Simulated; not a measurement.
# Rb2Br2, PBE: a self-consistent calculation at fixed positions

Program: an electronic-structure code (development build), plane waves with its own PAW datasets. The cell is strained, with displaced atoms. It was generated, and needn't be a real material.

## Input

Lengths are in Å, energies in eV and positions fractional. Keys for the starting density, mixing and convergence are left out.

```yaml
crystal:
  lattice:
    - [-3.555979, 7.068471, 3.60366]
    - [3.52658, 0.026842, 3.520578]
    - [3.563336, 3.542871, -0.009914]
  atoms:
    - { symbol: Rb, position: [0.020416, 0.01928, 0.034367] }
    - { symbol: Rb, position: [0.522388, 0.562546, 0.981333] }
    - { symbol: Br, position: [0.241546, 0.718706, 0.484374] }
    - { symbol: Br, position: [0.760916, 0.222735, 0.522601] }
kpoints:
  mp_grid: { grid: [3, 4, 5], shift: [0.0, 0.5, 0.0] }
magnetization:
  spin_polarized: false
scf:
  occupations: { method: fermi_dirac }
  lower_state_search: "off"
hamiltonian:
  pseudopotentials: { kind: paw }
  xc: pbe
basis:
  ecutwfc: 420
```

## Result

- Free energy: -12107.9543 eV per cell, -3026.9886 eV per atom (its zero depends on the PAW datasets)
- Energy extrapolated to zero smearing: -12107.9543 eV per cell
- Valence electrons: 32
- k-points at the start of the run: 30
- Spin: not polarised

Electrons near each atom are the smooth valence density's integral over a sphere (radii in Å: Rb 1.40, Br 1.40). The spheres may overlap, only waves up to 11 Å⁻¹ are summed, and the values aren't ionic charges.

| Atom | Electrons |
|---|---|
| Rb 1 | 7.46 |
| Rb 2 | 7.45 |
| Br 3 | 6.10 |
| Br 4 | 6.09 |

Long-wave Fourier components of the smooth valence density, as its integral over the cell times exp(-iG·r), in electrons:

| h k l | d, Å | Re | Im |
|---|---|---|---|
| 1 0 0 | 8.230 | 0.81 | 0.09 |
| 0 1 1 | 4.275 | 1.14 | -0.14 |
| 1 0 1 | 4.266 | -2.04 | -1.78 |
| 0 1 0 | 4.246 | 0.29 | 1.50 |
| 2 0 0 | 4.115 | 2.00 | -2.90 |
| 0 0 1 | 4.107 | 2.25 | -0.36 |
| 1 1 1 | 4.093 | 1.55 | -6.23 |
| 1 -1 0 | 4.051 | 2.37 | 3.07 |
| 1 -1 -1 | 3.552 | 17.4 | 0.42 |
| 1 1 0 | 3.546 | 16.7 | -2.45 |
| 2 0 1 | 3.532 | 16.8 | -3.36 |
| 1 0 -1 | 3.277 | 0.55 | 1.60 |
| 2 1 1 | 3.258 | -1.74 | -0.39 |
| 2 -1 0 | 3.229 | -0.71 | -0.98 |

This state isn't known to be the ground state.
